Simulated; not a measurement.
# As2, r2SCAN: a self-consistent calculation at fixed positions

Program: an electronic-structure code (development build), plane waves with its own PAW datasets. The system is an isolated atom, molecule or cluster in a periodic box.

## Input

Lengths are in Å, energies in eV and positions fractional. Keys for the starting density, mixing and convergence are left out.

```yaml
crystal:
  lattice:
    - [11.699842, 0.0, 0.0]
    - [0.0, 12.30978, 0.0]
    - [0.0, 0.0, 12.080081]
  atoms:
    - { symbol: As, position: [0.646516, 0.005419, 0.180759] }
    - { symbol: As, position: [0.541322, 0.873331, 0.35234] }
kpoints:
  mp_grid: { grid: [1, 1, 1], shift: [0.0, 0.0, 0.0] }
magnetization:
  spin_polarized: false
scf:
  occupations: { method: fermi_dirac }
  lower_state_search: "off"
hamiltonian:
  pseudopotentials: { kind: paw }
  xc: r2scan
basis:
  ecutwfc: 500
```

## Result

- Free energy: -9723.8035 eV per cell, -4861.9017 eV per atom (its zero depends on the PAW datasets)
- Energy extrapolated to zero smearing: -9723.7936 eV per cell
- Valence electrons: 30
- k-points at the start of the run: 1
- Spin: not polarised

Electrons near each atom are the smooth valence density's integral over a sphere (radii in Å: As 1.40). The spheres may overlap, only waves up to 11 Å⁻¹ are summed, and the values aren't ionic charges.

| Atom | Electrons |
|---|---|
| As 1 | 13.43 |
| As 2 | 13.43 |

Long-wave Fourier components of the smooth valence density, as its integral over the cell times exp(-iG·r), in electrons:

| h k l | d, Å | Re | Im |
|---|---|---|---|
| 0 1 0 | 12.310 | 24.7 | 9.91 |
| 0 0 1 | 12.080 | -2.59 | -24.9 |
| 1 0 0 | 11.700 | -22.8 | 15.3 |
| 0 1 1 | 8.622 | 7.65 | -26.9 |
| 0 1 -1 | 8.622 | -7.67 | 14.6 |
| 1 1 0 | 8.480 | -20.3 | 4.31 |
| 1 -1 0 | 8.480 | -15.8 | 23.1 |
| 1 0 1 | 8.404 | 17.6 | 21.1 |
| 1 0 -1 | 8.404 | -8.53 | -16.1 |
| 1 1 1 | 6.941 | 8.23 | 25.4 |
| 1 1 -1 | 6.941 | -0.83 | -7.90 |
| 1 -1 1 | 6.941 | 19.5 | 10.6 |
| 1 -1 -1 | 6.941 | -18.7 | -15.9 |
| 0 2 0 | 6.155 | 13.1 | 12.5 |

This state isn't known to be the ground state.
